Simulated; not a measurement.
# Bi2Mg2Ba, r2SCAN: a self-consistent calculation at fixed positions

Program: an electronic-structure code (development build), plane waves with its own PAW datasets. The cell is strained, with displaced atoms. It was generated, and needn't be a real material.

## Input

Lengths are in Å, energies in eV and positions fractional. Keys for the starting density, mixing and convergence are left out.

```yaml
crystal:
  lattice:
    - [2.422753, 4.290007, 0.017244]
    - [-2.399709, 4.276702, -0.002242]
    - [0.032959, 0.01465, 8.660774]
  atoms:
    - { symbol: Bi, position: [0.276678, 0.327689, 0.247762] }
    - { symbol: Bi, position: [0.651065, 0.690628, 0.77444] }
    - { symbol: Mg, position: [0.292886, 0.417762, 0.689867] }
    - { symbol: Mg, position: [0.678275, 0.622628, 0.37124] }
    - { symbol: Ba, position: [0.007613, 0.992791, 0.012606] }
kpoints:
  mp_grid: { grid: [4, 4, 2], shift: [0.0, 0.0, 0.0] }
magnetization:
  spin_polarized: false
scf:
  occupations: { method: fermi_dirac }
  lower_state_search: "off"
hamiltonian:
  pseudopotentials: { kind: paw }
  xc: r2scan
basis:
  ecutwfc: 500
```

## Result

- Free energy: -34642.3203 eV per cell, -6928.4641 eV per atom (its zero depends on the PAW datasets)
- Energy extrapolated to zero smearing: -34642.3186 eV per cell
- Valence electrons: 60
- k-points at the start of the run: 20
- Spin: not polarised

Electrons near each atom are the smooth valence density's integral over a sphere (radii in Å: Bi 1.40, Mg 1.40, Ba 1.40). The spheres may overlap, only waves up to 11 Å⁻¹ are summed, and the values aren't ionic charges.

| Atom | Electrons |
|---|---|
| Bi 1 | 13.03 |
| Bi 2 | 13.06 |
| Mg 3 | 8.78 |
| Mg 4 | 8.72 |
| Ba 5 | 7.38 |

Long-wave Fourier components of the smooth valence density, as the integral over the cell of the density times exp(-iG·r), in electrons:

| h k l | d, Å | Re | Im |
|---|---|---|---|
| 0 0 1 | 8.661 | 0.86 | 1.04 |
| 0 0 2 | 4.330 | -22.0 | 4.65 |
| 1 1 0 | 4.283 | -13.4 | -2.35 |
| 1 0 0 | 4.212 | -8.15 | -2.64 |
| 0 1 0 | 4.192 | -16.1 | 2.37 |
| 1 1 1 | 3.845 | 8.44 | 3.26 |
| 1 1 -1 | 3.834 | 4.20 | -1.06 |
| 1 0 1 | 3.801 | 1.10 | -5.12 |
| 0 1 -1 | 3.781 | 20.8 | 0.74 |
| 1 0 -1 | 3.775 | 12.7 | 2.73 |
| 0 1 1 | 3.766 | 0.06 | -2.32 |
| 1 1 2 | 3.050 | 29.0 | -5.86 |
| 1 1 -2 | 3.040 | 1.81 | -0.41 |
| 1 0 2 | 3.032 | -2.47 | 2.48 |

This state isn't known to be the ground state.
